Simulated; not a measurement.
# S, r2SCAN: a self-consistent calculation at fixed positions

Program: an electronic-structure code (development build), plane waves with its own PAW datasets. The system is an isolated atom, molecule or cluster in a periodic box.

## Input

Lengths are in Å, energies in eV and positions fractional. Keys for the starting density, mixing and convergence are left out.

```yaml
crystal:
  lattice:
    - [9.6006, 0.0, 0.0]
    - [0.0, 10.987106, 0.0]
    - [0.0, 0.0, 9.892581]
  atoms:
    - { symbol: S, position: [0.438765, 0.965327, 0.156632] }
kpoints:
  mp_grid: { grid: [1, 1, 1], shift: [0.0, 0.0, 0.0] }
magnetization:
  spin_polarized: false
scf:
  occupations: { method: fermi_dirac }
  lower_state_search: "off"
hamiltonian:
  pseudopotentials: { kind: paw }
  xc: r2scan
basis:
  ecutwfc: 500
```

## Result

- Free energy: -901.7073 eV per cell, -901.7073 eV per atom (its zero depends on the PAW datasets)
- Energy extrapolated to zero smearing: -901.5164 eV per cell
- Valence electrons: 6
- k-points at the start of the run: 1
- Spin: not polarised

Electrons near each atom are the smooth valence density's integral over a sphere (radii in Å: S 1.32). The spheres may overlap, only waves up to 11 Å⁻¹ are summed, and the values aren't ionic charges.

| Atom | Electrons |
|---|---|
| S 1 | 4.69 |

Long-wave Fourier components of the smooth valence density, as its integral over the cell times exp(-iG·r), in electrons:

| h k l | d, Å | Re | Im |
|---|---|---|---|
| 0 1 0 | 10.987 | 5.47 | 1.21 |
| 0 0 1 | 9.893 | 3.05 | -4.59 |
| 1 0 0 | 9.601 | -5.08 | -2.06 |
| 0 1 1 | 7.352 | 3.71 | -3.57 |
| 0 1 -1 | 7.352 | 1.86 | 4.80 |
| 1 1 0 | 7.229 | -4.22 | -2.90 |
| 1 -1 0 | 7.229 | -5.05 | -0.85 |
| 1 0 1 | 6.890 | -4.16 | 2.85 |
| 1 0 -1 | 6.890 | -1.01 | -4.94 |
| 1 1 1 | 5.837 | -4.38 | 1.76 |
| 1 1 -1 | 5.837 | 0.08 | -4.71 |
| 1 -1 1 | 5.837 | -3.23 | 3.44 |
| 1 -1 -1 | 5.837 | -1.92 | -4.31 |
| 0 2 0 | 5.494 | 4.14 | 1.93 |

This state isn't known to be the ground state.
